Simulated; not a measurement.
# Na6Si, B3LYP: a self-consistent calculation at fixed positions

Program: an electronic-structure code (development build), plane waves with its own PAW datasets. The system is an isolated atom, molecule or cluster in a periodic box.

## Input

Lengths are in Å, energies in eV and positions fractional. Keys for the starting density, mixing and convergence are left out.

```yaml
crystal:
  lattice:
    - [14.00232, 0.0, 0.0]
    - [0.0, 18.15311, 0.0]
    - [0.0, 0.0, 12.892005]
  atoms:
    - { symbol: Na, position: [0.513197835, 0.531087041, 0.462712726] }
    - { symbol: Na, position: [0.438219749, 0.377002536, 0.522076606] }
    - { symbol: Si, position: [0.604783025, 0.646325717, 0.375316927] }
    - { symbol: Na, position: [0.654443861, 0.625440186, 0.624683073] }
    - { symbol: Na, position: [0.345556139, 0.639240713, 0.38684783] }
    - { symbol: Na, position: [0.604541939, 0.266543177, 0.61176341] }
    - { symbol: Na, position: [0.488023772, 0.733456823, 0.536607467] }
kpoints:
  mp_grid: { grid: [1, 1, 1], shift: [0, 0, 0] }
magnetization:
  spin_polarized: true
scf:
  occupations: { method: fermi_dirac }
hamiltonian:
  pseudopotentials: { kind: paw }
  xc: b3lyp
total_charge: 1
basis:
  ecutwfc: 420
```

## Result

- Free energy: -9571.0834 eV per cell, -1367.2976 eV per atom (its zero depends on the PAW datasets)
- Energy extrapolated to zero smearing: -9571.0821 eV per cell
- Valence electrons: 57
- k-points at the start of the run: 1
- Spin: collinear
- Total spin moment of the cell: about 1.0 μB

Electrons near each atom are the smooth valence density's integral over a sphere (radii in Å: Na 1.40, Si 1.40). The spheres may overlap, only waves up to 11 Å⁻¹ are summed, and the values aren't ionic charges. The spin moments are the program's own, from other spheres that don't overlap.

| Atom | Electrons | Spin moment, μB |
|---|---|---|
| Na 1 | 8.29 | 0.02 |
| Na 2 | 8.22 | -0.01 |
| Si 3 | 2.72 | 0.40 |
| Na 4 | 8.19 | -0.02 |
| Na 5 | 8.18 | -0.03 |
| Na 6 | 8.14 | 0.08 |
| Na 7 | 8.21 | 0.00 |

Long-wave Fourier components of the smooth valence density, as its integral over the cell times exp(-iG·r), in electrons:

| h k l | d, Å | Re | Im |
|---|---|---|---|
| 0 1 0 | 18.153 | -31.0 | 11.7 |
| 1 0 0 | 14.002 | -45.2 | 4.51 |
| 0 0 1 | 12.892 | -47.4 | 4.21 |
| 1 1 0 | 11.087 | 26.1 | -8.25 |
| 1 -1 0 | 11.087 | 22.5 | 6.66 |
| 0 1 1 | 10.511 | 32.9 | -7.67 |
| 0 1 -1 | 10.511 | 19.1 | -10.1 |
| 1 0 1 | 9.484 | 28.4 | -5.63 |
| 1 0 -1 | 9.484 | 48.8 | 1.25 |
| 0 2 0 | 9.077 | -10.8 | -14.9 |
| 1 1 1 | 8.406 | -22.4 | 2.10 |
| 1 1 -1 | 8.406 | -22.3 | 9.71 |
| 1 -1 1 | 8.406 | -9.33 | -4.89 |
| 1 -1 -1 | 8.406 | -29.9 | -7.36 |

This state isn't known to be the ground state.
